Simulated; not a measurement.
# Ga2Se2, a composed functional: a self-consistent calculation at fixed positions

Program: an electronic-structure code (development build), plane waves with its own PAW datasets. The cell is a known structure type with other elements put in, at an estimated volume. It was generated, and needn't be a real material.

## Input

Lengths are in Å, energies in eV and positions fractional. Keys for the starting density, mixing and convergence are left out.

```yaml
crystal:
  lattice:
    - [1.917746, 3.321633, 0.0]
    - [-1.917746, 3.321633, 0.0]
    - [0.0, 0.0, 6.230866]
  atoms:
    - { symbol: Ga, position: [0.33333, 0.33334, 0.0] }
    - { symbol: Ga, position: [0.66666, 0.66667, 0.5] }
    - { symbol: Se, position: [0.33333, 0.33334, 0.385] }
    - { symbol: Se, position: [0.66666, 0.66667, 0.885] }
kpoints:
  mp_grid: { grid: [3, 3, 2], shift: [0, 0, 0] }
magnetization:
  spin_polarized: false
scf:
  occupations: { method: cold, width: 0.0801 }
hamiltonian:
  pseudopotentials: { kind: paw }
  xc: { preset: r2scan0, exx: 0.38 }
basis:
  ecutwfc: 500
```

## Result

The hybrid ran on the mesh above. Its free energy and density were then corrected to a 5×5×3 mesh, by adding the change that an r2SCAN run showed between the two meshes.

- Free energy: -18530.0418 eV per cell, -4632.5105 eV per atom (its zero depends on the PAW datasets)
- Valence electrons: 58
- k-points at the start of the run: 6
- Spin: not polarised

Electrons near each atom are the smooth valence density's integral over a sphere (radii in Å: Ga 1.40, Se 1.40). The spheres may overlap, only waves up to 11 Å⁻¹ are summed, and the values aren't ionic charges.

| Atom | Electrons |
|---|---|
| Ga 1 | 12.46 |
| Ga 2 | 12.46 |
| Se 3 | 15.39 |
| Se 4 | 15.39 |

Long-wave Fourier components of the smooth valence density, as its integral over the cell times exp(-iG·r), in electrons:

| h k l | d, Å | Re | Im |
|---|---|---|---|
| 0 1 0 | 3.322 | -21.1 | 0.00 |
| 1 0 0 | 3.322 | -21.1 | 0.00 |
| 1 1 0 | 3.322 | -21.1 | 0.00 |
| 0 0 2 | 3.115 | 21.3 | 22.2 |
| 0 1 1 | 2.931 | -12.3 | -1.59 |
| 0 1 -1 | 2.931 | 12.3 | -1.59 |
| 1 0 1 | 2.931 | -12.3 | -1.59 |
| 1 0 -1 | 2.931 | 12.3 | -1.59 |
| 1 1 1 | 2.931 | 12.3 | 1.59 |
| 1 1 -1 | 2.931 | -12.3 | 1.59 |
| 0 1 2 | 2.272 | -8.79 | -8.73 |
| 0 1 -2 | 2.272 | -8.79 | 8.73 |
| 1 0 2 | 2.272 | -8.79 | -8.73 |
| 1 0 -2 | 2.272 | -8.79 | 8.73 |

This state isn't known to be the ground state.
